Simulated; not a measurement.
# Cu8RuAs4, PBE: a self-consistent calculation at fixed positions

Program: an electronic-structure code (development build), plane waves with its own PAW datasets. The cell is a known structure type with other elements put in, then strained and with its atoms displaced. It was generated, and needn't be a real material.

## Input

Lengths are in Å, energies in eV and positions fractional. Keys for the starting density, mixing and convergence are left out.

```yaml
crystal:
  lattice:
    - [-0.123947, 0.052624, 3.770911]
    - [5.061727, -5.159738, 1.652897]
    - [5.014877, 4.988942, -1.979393]
  atoms:
    - { symbol: Cu, position: [0.264033, 0.668792, 0.380545] }
    - { symbol: Cu, position: [0.100508, 0.577647, 0.635219] }
    - { symbol: Cu, position: [0.694884, 0.312804, 0.599956] }
    - { symbol: Cu, position: [0.970446, 0.402077, 0.340436] }
    - { symbol: Cu, position: [0.618983, 0.542425, 0.889341] }
    - { symbol: Cu, position: [0.268544, 0.124052, 0.558984] }
    - { symbol: Cu, position: [0.354052, 0.449771, 0.089688] }
    - { symbol: Cu, position: [0.767244, 0.900258, 0.468848] }
    - { symbol: Ru, position: [0.016981, 0.989844, 0.000467] }
    - { symbol: As, position: [0.524617, 0.84025, 0.674964] }
    - { symbol: As, position: [0.307723, 0.317967, 0.830517] }
    - { symbol: As, position: [0.594087, 0.167641, 0.322485] }
    - { symbol: As, position: [0.758219, 0.6834, 0.20422] }
kpoints:
  mp_grid: { grid: [5, 3, 3], shift: [0.5, 0.5, 0.5] }
magnetization:
  spin_polarized: false
scf:
  occupations: { method: fermi_dirac }
  lower_state_search: "off"
hamiltonian:
  pseudopotentials: { kind: paw }
  xc: pbe
basis:
  ecutwfc: 420
```

## Result

- Free energy: -78296.0243 eV per cell, -6022.7711 eV per atom (its zero depends on the PAW datasets)
- Energy extrapolated to zero smearing: -78295.8719 eV per cell
- Valence electrons: 228
- k-points at the start of the run: 23
- Spin: not polarised

Electrons near each atom are the smooth valence density's integral over a sphere (radii in Å: Cu 1.40, Ru 1.40, As 1.40). The spheres may overlap, only waves up to 11 Å⁻¹ are summed, and the values aren't ionic charges.

| Atom | Electrons |
|---|---|
| Cu 1 | 19.39 |
| Cu 2 | 18.88 |
| Cu 3 | 19.07 |
| Cu 4 | 18.99 |
| Cu 5 | 19.03 |
| Cu 6 | 19.14 |
| Cu 7 | 19.15 |
| Cu 8 | 19.30 |
| Ru 9 | 14.52 |
| As 10 | 14.44 |
| As 11 | 14.73 |
| As 12 | 14.46 |
| As 13 | 14.75 |

Long-wave Fourier components of the smooth valence density, as its integral over the cell times exp(-iG·r), in electrons:

| h k l | d, Å | Re | Im |
|---|---|---|---|
| 0 1 0 | 7.278 | -36.0 | -5.20 |
| 0 0 1 | 7.046 | -41.8 | 0.29 |
| 0 1 -1 | 5.097 | -26.7 | -2.10 |
| 0 1 1 | 5.028 | -11.7 | 3.57 |
| 0 2 0 | 3.639 | 11.8 | 2.17 |
| 1 0 -1 | 3.602 | -19.0 | 8.84 |
| 1 0 0 | 3.561 | -12.4 | -1.53 |
| 0 0 2 | 3.523 | 15.2 | -0.80 |
| 1 1 -1 | 3.502 | 10.2 | -7.00 |
| 1 1 0 | 3.453 | -7.89 | 19.8 |
| 0 2 -1 | 3.251 | 37.7 | 1.82 |
| 0 2 1 | 3.215 | 23.7 | 9.31 |
| 0 1 -2 | 3.188 | 26.7 | 2.05 |
| 0 1 2 | 3.154 | 21.8 | -9.10 |

This state isn't known to be the ground state.
